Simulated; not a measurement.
# GaV4Se8, PBE: a self-consistent calculation at fixed positions

Program: an electronic-structure code (development build), plane waves with its own PAW datasets. The cell is strained, with displaced atoms. It was generated, and needn't be a real material.

## Input

Lengths are in Å, energies in eV and positions fractional. Keys for the starting density, mixing and convergence are left out.

```yaml
crystal:
  lattice:
    - [-0.015916, 5.054617, 5.009734]
    - [5.022872, -0.095957, 5.089776]
    - [4.912287, 5.024073, 0.014628]
  atoms:
    - { symbol: Ga, position: [0.029661, 0.999844, 0.974227] }
    - { symbol: V, position: [0.600876, 0.615432, 0.599292] }
    - { symbol: V, position: [0.195877, 0.601833, 0.611358] }
    - { symbol: V, position: [0.622126, 0.595443, 0.184774] }
    - { symbol: V, position: [0.593376, 0.18744, 0.580358] }
    - { symbol: Se, position: [0.36992, 0.357206, 0.372977] }
    - { symbol: Se, position: [0.875627, 0.351049, 0.372083] }
    - { symbol: Se, position: [0.379945, 0.374927, 0.889662] }
    - { symbol: Se, position: [0.361505, 0.914337, 0.358321] }
    - { symbol: Se, position: [0.856405, 0.860981, 0.888] }
    - { symbol: Se, position: [0.40131, 0.896321, 0.833074] }
    - { symbol: Se, position: [0.870132, 0.839925, 0.418254] }
    - { symbol: Se, position: [0.863935, 0.390971, 0.848697] }
kpoints:
  mp_grid: { grid: [3, 3, 3], shift: [0.5, 0.0, 0.5] }
magnetization:
  spin_polarized: false
scf:
  occupations: { method: fermi_dirac }
  lower_state_search: "off"
hamiltonian:
  pseudopotentials: { kind: paw }
  xc: pbe
basis:
  ecutwfc: 420
```

## Result

- Free energy: -59193.0171 eV per cell, -4553.3090 eV per atom (its zero depends on the PAW datasets)
- Energy extrapolated to zero smearing: -59192.8573 eV per cell
- Valence electrons: 193
- k-points at the start of the run: 14
- Spin: not polarised

Electrons near each atom are the smooth valence density's integral over a sphere (radii in Å: Ga 1.40, V 1.40, Se 1.40). The spheres may overlap, only waves up to 11 Å⁻¹ are summed, and the values aren't ionic charges.

| Atom | Electrons |
|---|---|
| Ga 1 | 12.49 |
| V 2 | 12.38 |
| V 3 | 12.26 |
| V 4 | 12.34 |
| V 5 | 12.60 |
| Se 6 | 15.28 |
| Se 7 | 15.33 |
| Se 8 | 15.19 |
| Se 9 | 15.07 |
| Se 10 | 15.12 |
| Se 11 | 15.32 |
| Se 12 | 15.12 |
| Se 13 | 15.13 |

Long-wave Fourier components of the smooth valence density, as its integral over the cell times exp(-iG·r), in electrons:

| h k l | d, Å | Re | Im |
|---|---|---|---|
| 0 1 0 | 5.924 | -9.22 | 7.43 |
| 1 0 0 | 5.800 | -14.5 | 11.0 |
| 1 1 1 | 5.776 | -8.69 | -9.92 |
| 0 0 1 | 5.752 | -15.9 | 14.5 |
| 1 0 1 | 5.086 | 16.9 | 0.04 |
| 1 1 0 | 5.042 | 8.31 | -2.16 |
| 0 1 1 | 4.974 | 10.2 | 1.89 |
| 0 1 -1 | 3.603 | 14.5 | -0.47 |
| 1 -1 0 | 3.601 | 13.3 | -9.59 |
| 1 2 1 | 3.574 | 11.1 | -1.75 |
| 2 1 1 | 3.558 | 12.8 | -3.40 |
| 1 1 2 | 3.512 | 11.5 | 16.1 |
| 1 0 -1 | 3.508 | 12.4 | -0.90 |
| 1 -1 1 | 3.096 | 14.7 | -10.5 |

This state isn't known to be the ground state.
